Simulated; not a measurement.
# Pd4Sr2, PBE: a self-consistent calculation at fixed positions

Program: an electronic-structure code (development build), plane waves with its own PAW datasets. The cell matches entry 1523821 of the Crystallography Open Database, at 0.987 times its volume per atom.

## Input

Lengths are in Å, energies in eV and positions fractional. Keys for the starting density, mixing and convergence are left out.

```yaml
crystal:
  lattice:
    - [0.0, 3.883349, 3.883349]
    - [3.883349, 0.0, 3.883349]
    - [3.883349, 3.883349, 0.0]
  atoms:
    - { symbol: Pd, position: [0.625, 0.625, 0.625] }
    - { symbol: Pd, position: [0.125, 0.625, 0.625] }
    - { symbol: Pd, position: [0.625, 0.625, 0.125] }
    - { symbol: Pd, position: [0.625, 0.125, 0.625] }
    - { symbol: Sr, position: [0.0, 0.0, 0.0] }
    - { symbol: Sr, position: [0.25, 0.25, 0.25] }
kpoints:
  mp_grid: { grid: [4, 4, 4], shift: [0.0, 0.0, 0.0] }
magnetization:
  spin_polarized: false
scf:
  occupations: { method: fermi_dirac }
  lower_state_search: "off"
hamiltonian:
  pseudopotentials: { kind: paw }
  xc: pbe
basis:
  ecutwfc: 420
```

## Result

- Free energy: -34983.5765 eV per cell, -5830.5961 eV per atom (its zero depends on the PAW datasets)
- Energy extrapolated to zero smearing: -34983.5323 eV per cell
- Valence electrons: 92
- k-points at the start of the run: 8
- Spin: not polarised

Electrons near each atom are the smooth valence density's integral over a sphere (radii in Å: Pd 1.40, Sr 1.40). The spheres may overlap, only waves up to 11 Å⁻¹ are summed, and the values aren't ionic charges.

| Atom | Electrons |
|---|---|
| Pd 1 | 17.35 |
| Pd 2 | 17.35 |
| Pd 3 | 17.35 |
| Pd 4 | 17.35 |
| Sr 5 | 8.16 |
| Sr 6 | 8.16 |

Long-wave Fourier components of the smooth valence density, as its integral over the cell times exp(-iG·r), in electrons:

| h k l | d, Å | Re | Im |
|---|---|---|---|
| 1 1 1 | 4.484 | -14.1 | -14.1 |
| 0 0 1 | 4.484 | -14.1 | 14.1 |
| 0 1 0 | 4.484 | -14.1 | 14.1 |
| 1 0 0 | 4.484 | -14.1 | 14.1 |
| 1 1 2 | 2.746 | 8.17 | 0.00 |
| 1 2 1 | 2.746 | 8.17 | 0.00 |
| 1 -1 0 | 2.746 | 8.17 | 0.00 |
| 2 1 1 | 2.746 | 8.17 | 0.00 |
| 0 1 -1 | 2.746 | 8.17 | 0.00 |
| 1 0 -1 | 2.746 | 8.17 | 0.00 |
| 0 1 2 | 2.342 | 16.2 | 16.2 |
| 0 2 1 | 2.342 | 16.2 | 16.2 |
| 1 0 2 | 2.342 | 16.2 | 16.2 |
| 1 2 0 | 2.342 | 16.2 | 16.2 |

This state isn't known to be the ground state.
